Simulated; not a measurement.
# Cu, r2SCAN: a self-consistent calculation at fixed positions

Program: an electronic-structure code (development build), plane waves with its own PAW datasets. The system is an isolated atom, molecule or cluster in a periodic box.

## Input

Lengths are in Å, energies in eV and positions fractional. Keys for the starting density, mixing and convergence are left out.

```yaml
crystal:
  lattice:
    - [11.738559, 0.0, 0.0]
    - [0.0, 10.586991, 0.0]
    - [0.0, 0.0, 10.390569]
  atoms:
    - { symbol: Cu, position: [0.355217, 0.577156, 0.22366] }
kpoints:
  mp_grid: { grid: [1, 1, 1], shift: [0.0, 0.0, 0.0] }
magnetization:
  spin_polarized: false
scf:
  occupations: { method: cold, width: 0.0674 }
  lower_state_search: "off"
hamiltonian:
  pseudopotentials: { kind: paw }
  xc: r2scan
basis:
  ecutwfc: 500
```

## Result

- Free energy: -6626.9203 eV per cell, -6626.9203 eV per atom (its zero depends on the PAW datasets)
- Energy extrapolated to zero smearing: -6626.9130 eV per cell
- Valence electrons: 19
- k-points at the start of the run: 1
- Spin: not polarised

Electrons near each atom are the smooth valence density's integral over a sphere (radii in Å: Cu 1.40). The spheres may overlap, only waves up to 11 Å⁻¹ are summed, and the values aren't ionic charges.

| Atom | Electrons |
|---|---|
| Cu 1 | 17.92 |

Long-wave Fourier components of the smooth valence density, as its integral over the cell times exp(-iG·r), in electrons:

| h k l | d, Å | Re | Im |
|---|---|---|---|
| 1 0 0 | 11.739 | -11.4 | -14.7 |
| 0 1 0 | 10.587 | -16.4 | 8.63 |
| 0 0 1 | 10.391 | 3.05 | -18.2 |
| 1 1 0 | 7.862 | 16.5 | 7.47 |
| 1 -1 0 | 7.862 | 3.18 | 17.9 |
| 1 0 1 | 7.780 | -15.9 | 8.61 |
| 1 0 -1 | 7.780 | 12.3 | -13.3 |
| 0 1 1 | 7.416 | 5.66 | 17.1 |
| 0 1 -1 | 7.416 | -10.9 | -14.4 |
| 1 1 1 | 6.269 | 9.85 | -14.7 |
| 1 1 -1 | 6.269 | -4.54 | 17.1 |
| 1 -1 1 | 6.269 | 17.7 | -0.19 |
| 1 -1 -1 | 6.269 | -16.7 | 5.93 |
| 2 0 0 | 5.869 | -4.31 | 17.0 |

This state isn't known to be the ground state.
